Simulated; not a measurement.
# S8Pd2P2Na2, PBE: a self-consistent calculation at fixed positions

Program: an electronic-structure code (development build), plane waves with its own PAW datasets. The cell is a slab in vacuum. It was generated, and needn't be a real material.

## Input

Lengths are in Å, energies in eV and positions fractional. Keys for the starting density, mixing and convergence are left out.

```yaml
crystal:
  lattice:
    - [7.16329, 0.0, 0.0]
    - [0.022514, -7.180153, 0.0]
    - [0.0, 0.0, 21.08873177]
  atoms:
    - { symbol: S, position: [0.036373, 0.442275, 0.45572357] }
    - { symbol: S, position: [0.533571, 0.652588, 0.44896323] }
    - { symbol: S, position: [0.3264, 0.170212, 0.45294087] }
    - { symbol: S, position: [0.87196, 0.994976, 0.46051338] }
    - { symbol: S, position: [0.556631, 0.662066, 0.61921779] }
    - { symbol: S, position: [0.036828, 0.470041, 0.60073515] }
    - { symbol: S, position: [0.855916, 0.970497, 0.61713439] }
    - { symbol: S, position: [0.359755, 0.178316, 0.62113157] }
    - { symbol: Pd, position: [0.214059, 0.295652, 0.52886719] }
    - { symbol: Pd, position: [0.711527, 0.803532, 0.5195297] }
    - { symbol: P, position: [0.214954, 0.3009, 0.38870784] }
    - { symbol: P, position: [0.701068, 0.806627, 0.39055731] }
    - { symbol: Na, position: [0.697525, 0.303066, 0.3872115] }
    - { symbol: Na, position: [0.189188, 0.821118, 0.37886843] }
kpoints:
  mp_grid: { grid: [3, 3, 1], shift: [0.5, 0.5, 0.0] }
magnetization:
  spin_polarized: false
scf:
  occupations: { method: fermi_dirac }
hamiltonian:
  pseudopotentials: { kind: paw }
  xc: pbe
basis:
  ecutwfc: 420
```

## Result

- Free energy: -25640.3698 eV per cell, -1831.4550 eV per atom (its zero depends on the PAW datasets)
- Energy extrapolated to zero smearing: -25640.1545 eV per cell
- Valence electrons: 112
- k-points at the start of the run: 5
- Spin: not polarised

Electrons near each atom are the smooth valence density's integral over a sphere (radii in Å: S 1.32, Pd 1.40, P 1.39, Na 1.40). The spheres may overlap, only waves up to 11 Å⁻¹ are summed, and the values aren't ionic charges.

| Atom | Electrons |
|---|---|
| S 1 | 5.42 |
| S 2 | 5.53 |
| S 3 | 6.14 |
| S 4 | 5.36 |
| S 5 | 4.81 |
| S 6 | 4.96 |
| S 7 | 4.80 |
| S 8 | 4.91 |
| Pd 9 | 17.84 |
| Pd 10 | 17.44 |
| P 11 | 5.11 |
| P 12 | 4.54 |
| Na 13 | 8.14 |
| Na 14 | 8.11 |

Long-wave Fourier components of the smooth valence density, as the integral over the cell of the density times exp(-iG·r), in electrons:

| h k l | d, Å | Re | Im |
|---|---|---|---|
| 0 0 1 | 21.089 | -96.3 | -3.53 |
| 0 0 2 | 10.544 | 58.2 | 5.62 |
| 0 1 0 | 7.180 | 1.18 | -2.87 |
| 1 0 0 | 7.163 | 1.10 | -0.18 |
| 0 0 3 | 7.030 | -17.9 | -4.85 |
| 0 1 1 | 6.797 | -0.09 | 2.12 |
| 0 1 -1 | 6.797 | -1.34 | 3.32 |
| 1 0 1 | 6.783 | -1.58 | -0.51 |
| 1 0 -1 | 6.783 | -1.17 | 0.29 |
| 0 1 2 | 5.935 | -1.00 | -1.03 |
| 0 1 -2 | 5.935 | 0.65 | -3.28 |
| 1 0 2 | 5.925 | 1.48 | 0.69 |
| 1 0 -2 | 5.925 | 2.25 | 0.83 |
| 0 0 4 | 5.272 | -6.51 | 0.46 |

This state isn't known to be the ground state.
